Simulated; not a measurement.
# Cl2Ba2H2, PBE: a self-consistent calculation at fixed positions

Program: an electronic-structure code (development build), plane waves with its own PAW datasets. The cell is a crystal's, with a point defect. It was generated, and needn't be a real material.

## Input

Lengths are in Å, energies in eV and positions fractional. Keys for the starting density, mixing and convergence are left out.

```yaml
crystal:
  lattice:
    - [4.353338, -0.052397, 0.034305]
    - [-0.052397, 4.405267, -0.015352]
    - [0.056049, -0.025082, 7.174715]
  atoms:
    - { symbol: Cl, position: [0.019688, 0.495273, 0.218817] }
    - { symbol: Ba, position: [0.535315, 0.992562, 0.790352] }
    - { symbol: H, position: [0.005239, 5.7e-05, 0.009073] }
    - { symbol: H, position: [0.497366, 0.48892, 0.979271] }
    - { symbol: Cl, position: [0.007394, 0.533377, 0.645381] }
    - { symbol: Ba, position: [0.47956, 0.999904, 0.316152] }
kpoints:
  mp_grid: { grid: [4, 4, 3], shift: [0.0, 0.0, 0.0] }
magnetization:
  spin_polarized: false
scf:
  occupations: { method: gaussian, width: 0.0258 }
  lower_state_search: "off"
hamiltonian:
  pseudopotentials: { kind: paw }
  xc: pbe
basis:
  ecutwfc: 420
```

## Result

- Free energy: -14095.6608 eV per cell, -2349.2768 eV per atom (its zero depends on the PAW datasets)
- Energy extrapolated to zero smearing: -14095.6608 eV per cell
- Valence electrons: 36
- k-points at the start of the run: 26
- Spin: not polarised

Electrons near each atom are the smooth valence density's integral over a sphere (radii in Å: Cl 1.28, Ba 1.40, H 0.66). The spheres may overlap, only waves up to 11 Å⁻¹ are summed, and the values aren't ionic charges.

| Atom | Electrons |
|---|---|
| Cl 1 | 6.24 |
| Ba 2 | 7.38 |
| H 3 | 0.60 |
| H 4 | 0.61 |
| Cl 5 | 6.22 |
| Ba 6 | 7.33 |

Long-wave Fourier components of the smooth valence density, as the integral over the cell of the density times exp(-iG·r), in electrons:

| h k l | d, Å | Re | Im |
|---|---|---|---|
| 0 0 1 | 7.174 | -1.56 | -0.66 |
| 0 1 0 | 4.404 | 1.01 | 1.16 |
| 1 0 0 | 4.352 | -0.75 | -0.40 |
| 0 1 -1 | 3.765 | 2.25 | -1.76 |
| 1 0 1 | 3.747 | -3.16 | -0.81 |
| 0 1 1 | 3.742 | 0.01 | 0.47 |
| 1 0 -1 | 3.695 | 0.79 | 1.78 |
| 0 0 2 | 3.587 | -10.5 | -0.11 |
| 1 -1 0 | 3.133 | -13.1 | 0.38 |
| 1 1 0 | 3.059 | -12.6 | 1.48 |
| 1 -1 1 | 2.888 | 3.34 | 1.33 |
| 1 -1 -1 | 2.855 | 3.74 | 0.10 |
| 1 1 1 | 2.821 | 2.17 | 0.48 |
| 1 1 -1 | 2.808 | 4.58 | -0.71 |

This state isn't known to be the ground state.
